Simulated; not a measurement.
# Pd, PBE: a self-consistent calculation at fixed positions

Program: an electronic-structure code (development build), plane waves with its own PAW datasets. The system is an isolated atom, molecule or cluster in a periodic box.

## Input

Lengths are in Å, energies in eV and positions fractional. Keys for the starting density, mixing and convergence are left out.

```yaml
crystal:
  lattice:
    - [9.115551, 0.0, 0.0]
    - [0.0, 6.25575, 0.0]
    - [0.0, 0.0, 7.540413]
  atoms:
    - { symbol: Pd, position: [0.198731, 0.204854, 0.583607] }
kpoints:
  mp_grid: { grid: [1, 1, 1], shift: [0.0, 0.0, 0.0] }
magnetization:
  spin_polarized: false
scf:
  occupations: { method: fermi_dirac }
  lower_state_search: "off"
hamiltonian:
  pseudopotentials: { kind: paw }
  xc: pbe
basis:
  ecutwfc: 420
```

## Result

- Free energy: -6969.1851 eV per cell, -6969.1851 eV per atom (its zero depends on the PAW datasets)
- Energy extrapolated to zero smearing: -6969.1341 eV per cell
- Valence electrons: 18
- k-points at the start of the run: 1
- Spin: not polarised

Electrons near each atom are the smooth valence density's integral over a sphere (radii in Å: Pd 1.40). The spheres may overlap, only waves up to 11 Å⁻¹ are summed, and the values aren't ionic charges.

| Atom | Electrons |
|---|---|
| Pd 1 | 16.96 |

Long-wave Fourier components of the smooth valence density, as its integral over the cell times exp(-iG·r), in electrons:

| h k l | d, Å | Re | Im |
|---|---|---|---|
| 1 0 0 | 9.116 | 5.41 | -16.2 |
| 0 0 1 | 7.540 | -14.5 | 8.38 |
| 0 1 0 | 6.256 | 4.52 | -15.5 |
| 1 0 1 | 5.810 | 3.21 | 15.6 |
| 1 0 -1 | 5.810 | -11.9 | 10.5 |
| 1 1 0 | 5.158 | -12.7 | -8.78 |
| 1 -1 0 | 5.158 | 15.4 | 0.59 |
| 0 1 1 | 4.815 | 3.61 | 14.6 |
| 0 1 -1 | 4.815 | -10.9 | 10.4 |
| 2 0 0 | 4.558 | -11.9 | -8.90 |
| 1 1 1 | 4.257 | 14.4 | 1.16 |
| 1 1 -1 | 4.257 | 6.13 | 13.0 |
| 1 -1 1 | 4.257 | -12.7 | 6.74 |
| 1 -1 -1 | 4.257 | -12.2 | -7.70 |

This state isn't known to be the ground state.
